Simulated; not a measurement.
# Pd3In3Tb3, PBE: a self-consistent calculation at fixed positions

Program: an electronic-structure code (development build), plane waves with its own PAW datasets. The cell is a known structure type with other elements put in, at an estimated volume. It was generated, and needn't be a real material.

## Input

Lengths are in Å, energies in eV and positions fractional. Keys for the starting density, mixing and convergence are left out.

```yaml
crystal:
  lattice:
    - [3.73276099, 6.46532969, 0.0]
    - [-3.73276099, 6.46532969, 0.0]
    - [0.0, 0.0, 3.91175491]
  atoms:
    - { symbol: Pd, position: [0.3333, 0.3334, 0.0], spin: 1.0 }
    - { symbol: Pd, position: [0.6667, 0.6666, 0.0], spin: -1.0 }
    - { symbol: In, position: [0.245, 0.755, 0.0] }
    - { symbol: In, position: [0.755, 0.0, 0.0] }
    - { symbol: In, position: [0.0, 0.245, 0.0] }
    - { symbol: Tb, position: [0.585, 0.415, 0.5], spin: 6.0 }
    - { symbol: Tb, position: [0.415, 0.0, 0.5], spin: -6.0 }
    - { symbol: Tb, position: [0.0, 0.585, 0.5], spin: 6.0 }
    - { symbol: Pd, position: [0.0, 0.0, 0.5], spin: -1.0 }
kpoints:
  mp_grid: { grid: [3, 3, 5], shift: [0.0, 0.0, 0.5] }
magnetization:
  spin_polarized: true
scf:
  occupations: { method: fermi_dirac, width: 0.0284 }
hamiltonian:
  pseudopotentials: { kind: paw }
  xc: pbe
basis:
  ecutwfc: 420
```

## Result

- Free energy: -67550.0143 eV per cell, -7505.5571 eV per atom (its zero depends on the PAW datasets)
- Energy extrapolated to zero smearing: -67550.0055 eV per cell
- Valence electrons: 150
- k-points at the start of the run: 15
- Spin: collinear
- Total spin moment of the cell: about 6.0 μB

Electrons near each atom are the smooth valence density's integral over a sphere (radii in Å: Pd 1.40, In 1.40, Tb 1.40). The spheres may overlap, only waves up to 11 Å⁻¹ are summed, and the values aren't ionic charges. The spin moments are the program's own, from other spheres that don't overlap.

| Atom | Electrons | Spin moment, μB |
|---|---|---|
| Pd 1 | 17.39 | 0.01 |
| Pd 2 | 17.39 | 0.01 |
| In 3 | 11.66 | 0.00 |
| In 4 | 11.66 | 0.00 |
| In 5 | 11.66 | 0.00 |
| Tb 6 | 16.78 | 5.86 |
| Tb 7 | 16.78 | -5.86 |
| Tb 8 | 16.78 | 5.86 |
| Pd 9 | 17.55 | 0.01 |

Long-wave Fourier components of the smooth valence density, as its integral over the cell times exp(-iG·r), in electrons:

| h k l | d, Å | Re | Im |
|---|---|---|---|
| 0 1 0 | 6.465 | 0.03 | 0.00 |
| 1 0 0 | 6.465 | 0.05 | 0.00 |
| 1 1 0 | 6.465 | 0.05 | 0.00 |
| 0 0 1 | 3.912 | 0.42 | 0.00 |
| 1 -1 0 | 3.733 | 15.5 | -7.97 |
| 1 2 0 | 3.733 | 15.5 | -7.97 |
| 2 1 0 | 3.733 | 15.5 | 7.97 |
| 0 1 1 | 3.347 | -7.58 | 0.00 |
| 0 1 -1 | 3.347 | -7.58 | 0.00 |
| 1 0 1 | 3.347 | -7.57 | 0.00 |
| 1 0 -1 | 3.347 | -7.57 | 0.00 |
| 1 1 1 | 3.347 | -7.57 | 0.00 |
| 1 1 -1 | 3.347 | -7.57 | 0.00 |
| 0 2 0 | 3.233 | 15.9 | 0.00 |

This state isn't known to be the ground state. An open f shell has many self-consistent states, and a run often ends in a higher one.
